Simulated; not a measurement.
# Cr4P4, BLYP: a self-consistent calculation at fixed positions

Program: an electronic-structure code (development build), plane waves with its own PAW datasets. The cell is strained, with displaced atoms. It was generated, and needn't be a real material.

## Input

Lengths are in Å, energies in eV and positions fractional. Keys for the starting density, mixing and convergence are left out.

```yaml
crystal:
  lattice:
    - [5.977658, 0.02448, -0.011404]
    - [0.022115, 5.446423, -0.031375]
    - [-0.006009, -0.018301, 3.15213]
  atoms:
    - { symbol: Cr, position: [0.16307, 0.988112, 0.228571] }
    - { symbol: Cr, position: [0.841371, 0.003554, 0.740283] }
    - { symbol: Cr, position: [0.659219, 0.494465, 0.747551] }
    - { symbol: Cr, position: [0.332712, 0.484587, 0.251153] }
    - { symbol: P, position: [0.632527, 0.188599, 0.25342] }
    - { symbol: P, position: [0.368461, 0.79019, 0.751738] }
    - { symbol: P, position: [0.116143, 0.304415, 0.753352] }
    - { symbol: P, position: [0.877034, 0.696071, 0.268256] }
kpoints:
  mp_grid: { grid: [3, 4, 6], shift: [0.0, 0.0, 0.0] }
magnetization:
  spin_polarized: false
scf:
  occupations: { method: gaussian, width: 0.0803 }
  lower_state_search: "off"
hamiltonian:
  pseudopotentials: { kind: paw }
  xc: blyp
basis:
  ecutwfc: 420
```

## Result

- Free energy: -16578.0195 eV per cell, -2072.2524 eV per atom (its zero depends on the PAW datasets)
- Energy extrapolated to zero smearing: -16578.0048 eV per cell
- Valence electrons: 76
- k-points at the start of the run: 38
- Spin: not polarised

Electrons near each atom are the smooth valence density's integral over a sphere (radii in Å: Cr 1.40, P 1.39). The spheres may overlap, only waves up to 11 Å⁻¹ are summed, and the values aren't ionic charges.

| Atom | Electrons |
|---|---|
| Cr 1 | 14.13 |
| Cr 2 | 14.24 |
| Cr 3 | 14.09 |
| Cr 4 | 14.14 |
| P 5 | 5.11 |
| P 6 | 5.09 |
| P 7 | 5.07 |
| P 8 | 5.04 |

Long-wave Fourier components of the smooth valence density, as the integral over the cell of the density times exp(-iG·r), in electrons:

| h k l | d, Å | Re | Im |
|---|---|---|---|
| 1 0 0 | 5.978 | 0.75 | -0.38 |
| 0 1 0 | 5.446 | -0.11 | -0.82 |
| 1 1 0 | 4.042 | 21.3 | 1.24 |
| 1 -1 0 | 4.010 | 20.0 | -0.50 |
| 0 0 1 | 3.152 | 0.28 | 0.10 |
| 2 0 0 | 2.989 | -16.9 | -0.20 |
| 1 0 -1 | 2.792 | 26.5 | -1.67 |
| 1 0 1 | 2.784 | -25.8 | -1.86 |
| 0 1 -1 | 2.742 | 0.60 | 0.10 |
| 0 2 0 | 2.723 | 30.3 | 2.92 |
| 0 1 1 | 2.715 | 1.18 | -0.15 |
| 2 1 0 | 2.629 | -3.35 | 0.76 |
| 2 -1 0 | 2.611 | 3.92 | 0.27 |
| 1 1 -1 | 2.499 | -3.47 | -2.71 |

This state isn't known to be the ground state. Spin polarisation was switched off, and a magnetic state may lie much lower.
